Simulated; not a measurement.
# NH2, B3LYP: a self-consistent calculation at fixed positions

Program: an electronic-structure code (development build), plane waves with its own PAW datasets. The system is an isolated atom, molecule or cluster in a periodic box.

## Input

Lengths are in Å, energies in eV and positions fractional. Keys for the starting density, mixing and convergence are left out.

```yaml
crystal:
  lattice:
    - [9.526467, 0.0, 0.0]
    - [0.0, 9.193383, 0.0]
    - [0.0, 0.0, 10.048464]
  atoms:
    - { symbol: "N", position: [0.449633599, 0.490803296, 0.455330003], spin: 1.0 }
    - { symbol: H, position: [0.442593139, 0.539988472, 0.555179394] }
    - { symbol: H, position: [0.557406861, 0.460011528, 0.444820606] }
kpoints:
  mp_grid: { grid: [1, 1, 1], shift: [0, 0, 0] }
magnetization:
  spin_polarized: true
scf:
  occupations: { method: gaussian, width: 0.0304 }
hamiltonian:
  pseudopotentials: { kind: paw }
  xc: b3lyp
basis:
  ecutwfc: 420
```

## Result

- Free energy: -416.0381 eV per cell, -138.6794 eV per atom (its zero depends on the PAW datasets)
- Valence electrons: 7
- k-points at the start of the run: 1
- Spin: collinear
- Total spin moment of the cell: about 1.0 μB

Electrons near each atom are the smooth valence density's integral over a sphere (radii in Å: N 1.02, H 0.66). The spheres may overlap, only waves up to 11 Å⁻¹ are summed, and the values aren't ionic charges. The spin moments are the program's own, from other spheres that don't overlap.

| Atom | Electrons | Spin moment, μB |
|---|---|---|
| N 1 | 4.83 | 0.28 |
| H 2 | 0.83 | -0.01 |
| H 3 | 0.88 | -0.01 |

Long-wave Fourier components of the smooth valence density, as its integral over the cell times exp(-iG·r), in electrons:

| h k l | d, Å | Re | Im |
|---|---|---|---|
| 0 0 1 | 10.049 | -6.40 | -1.46 |
| 1 0 0 | 9.527 | -6.30 | -1.64 |
| 0 1 0 | 9.193 | -6.60 | -0.30 |
| 1 0 1 | 6.913 | 5.46 | 2.80 |
| 1 0 -1 | 6.913 | 6.07 | 0.18 |
| 0 1 1 | 6.783 | 5.84 | 1.66 |
| 0 1 -1 | 6.783 | 6.25 | -1.11 |
| 1 1 0 | 6.615 | 5.97 | 1.82 |
| 1 -1 0 | 6.615 | 5.93 | 1.28 |
| 1 1 1 | 5.525 | -5.00 | -2.87 |
| 1 1 -1 | 5.525 | -5.95 | -0.45 |
| 1 -1 1 | 5.525 | -5.33 | -2.44 |
| 1 -1 -1 | 5.525 | -5.54 | 0.10 |
| 0 0 2 | 5.024 | 4.87 | 2.44 |

This state isn't known to be the ground state.
